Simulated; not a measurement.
# Ru3LuSi2, a composed functional: a self-consistent calculation at fixed positions

Program: an electronic-structure code (development build), plane waves with its own PAW datasets. The cell is a known structure type with other elements put in, at an estimated volume. It was generated, and needn't be a real material.

## Input

Lengths are in Å, energies in eV and positions fractional. Keys for the starting density, mixing and convergence are left out.

```yaml
crystal:
  lattice:
    - [2.89458467, 5.01356599, 0.0]
    - [-2.89458467, 5.01356599, 0.0]
    - [0.0, 0.0, 3.2101737]
  atoms:
    - { symbol: Ru, position: [0.5, 0.5, 0.5] }
    - { symbol: Ru, position: [0.5, 0.0, 0.5] }
    - { symbol: Ru, position: [0.0, 0.5, 0.5] }
    - { symbol: Lu, position: [0.0, 0.0, 0.0] }
    - { symbol: Si, position: [0.3333, 0.3334, 0.0] }
    - { symbol: Si, position: [0.6666, 0.6667, 0.0] }
kpoints:
  mp_grid: { grid: [4, 4, 6], shift: [0.0, 0.0, 0.5] }
magnetization:
  spin_polarized: false
scf:
  occupations: { method: fermi_dirac, width: 0.0255 }
  lower_state_search: "off"
hamiltonian:
  pseudopotentials: { kind: paw }
  xc:
    exchange: { pbe: { weight: 1.0, kappa: 0.497, mu: 0.2278 } }
    correlation: { pbe: { weight: 1.0, beta: 0.0545 } }
basis:
  ecutwfc: 420
```

## Result

- Free energy: -33650.4046 eV per cell, -5608.4008 eV per atom (its zero depends on the PAW datasets)
- Energy extrapolated to zero smearing: -33650.4013 eV per cell
- Valence electrons: 81
- k-points at the start of the run: 21
- Spin: not polarised

Electrons near each atom are the smooth valence density's integral over a sphere (radii in Å: Ru 1.40, Lu 1.40, Si 1.40). The spheres may overlap, only waves up to 11 Å⁻¹ are summed, and the values aren't ionic charges.

| Atom | Electrons |
|---|---|
| Ru 1 | 15.59 |
| Ru 2 | 15.59 |
| Ru 3 | 15.59 |
| Lu 4 | 22.77 |
| Si 5 | 4.50 |
| Si 6 | 4.50 |

Long-wave Fourier components of the smooth valence density, as the integral over the cell of the density times exp(-iG·r), in electrons:

| h k l | d, Å | Re | Im |
|---|---|---|---|
| 0 1 0 | 5.014 | 5.53 | 0.00 |
| 1 0 0 | 5.014 | 5.53 | 0.00 |
| 1 1 0 | 5.014 | 5.53 | 0.00 |
| 0 0 1 | 3.210 | -10.5 | 0.00 |
| 1 -1 0 | 2.895 | 9.23 | 0.00 |
| 1 2 0 | 2.895 | 9.23 | 0.00 |
| 2 1 0 | 2.895 | 9.23 | 0.00 |
| 0 1 1 | 2.704 | 24.0 | 0.00 |
| 0 1 -1 | 2.704 | 24.0 | 0.00 |
| 1 0 1 | 2.704 | 24.0 | 0.00 |
| 1 0 -1 | 2.704 | 24.0 | 0.00 |
| 1 1 1 | 2.704 | 24.0 | 0.00 |
| 1 1 -1 | 2.704 | 24.0 | 0.00 |
| 0 2 0 | 2.507 | 38.6 | 0.00 |

This state isn't known to be the ground state.
